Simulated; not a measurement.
# Cu2F2, PBE +U: a self-consistent calculation at fixed positions

Program: an electronic-structure code (development build), plane waves with its own PAW datasets. The cell matches entry 9008843 of the Crystallography Open Database, at 1.034 times its volume per atom.

## Input

Lengths are in Å, energies in eV and positions fractional. Keys for the starting density, mixing and convergence are left out.

```yaml
crystal:
  lattice:
    - [2.15134929, 2.15134929, 4.30269857]
    - [-2.15134929, 2.15134929, 0.0]
    - [2.15134929, 2.15134929, 0.0]
  atoms:
    - { symbol: Cu, position: [0.0, 0.0, 0.0] }
    - { symbol: Cu, position: [0.5, 0.5, 0.0] }
    - { symbol: F, position: [0.25, 0.0, 0.25] }
    - { symbol: F, position: [0.75, 0.5, 0.25] }
kpoints:
  mp_grid: { grid: [4, 6, 7], shift: [0.5, 0.5, 0.5] }
magnetization:
  spin_polarized: true
scf:
  occupations: { method: fermi_dirac }
hamiltonian:
  pseudopotentials: { kind: paw }
  xc: pbe
  hubbard:
    projectors: all-electron-ortho-atomic
    sites: [{ species: Cu, l: d, u_eff: 1.72 }]
basis:
  ecutwfc: 420
```

## Result

- Free energy: -14862.0909 eV per cell, -3715.5227 eV per atom (its zero depends on the PAW datasets)
- Energy extrapolated to zero smearing: -14862.0717 eV per cell
- Valence electrons: 52
- k-points at the start of the run: 42
- Spin: collinear, with every site's spin moment under 0.01 μB

Electrons near each atom are the smooth valence density's integral over a sphere (radii in Å: Cu 1.40, F 0.96). The spheres may overlap, only waves up to 11 Å⁻¹ are summed, and the values aren't ionic charges.

| Atom | Electrons |
|---|---|
| Cu 1 | 19.69 |
| Cu 2 | 19.69 |
| F 3 | 6.87 |
| F 4 | 6.87 |

Long-wave Fourier components of the smooth valence density, as its integral over the cell times exp(-iG·r), in electrons:

| h k l | d, Å | Re | Im |
|---|---|---|---|
| 0 0 1 | 2.484 | 26.7 | -9.60 |
| 1 1 0 | 2.484 | 26.7 | -9.60 |
| 1 -1 0 | 2.484 | 26.7 | -9.60 |
| 2 0 1 | 2.484 | 26.7 | 9.60 |
| 1 1 1 | 2.151 | 15.7 | 0.00 |
| 1 -1 1 | 2.151 | 15.7 | 0.00 |
| 2 0 0 | 2.151 | 15.7 | 0.00 |
| 0 2 0 | 1.521 | 23.2 | 0.00 |
| 2 0 2 | 1.521 | 23.2 | 0.00 |
| 1 1 -1 | 1.521 | 23.2 | 0.00 |
| 1 -1 -1 | 1.521 | 23.2 | 0.00 |
| 3 1 1 | 1.521 | 23.2 | 0.00 |
| 3 -1 1 | 1.521 | 23.2 | 0.00 |
| 0 2 1 | 1.297 | 14.3 | -4.05 |

This state isn't known to be the ground state.
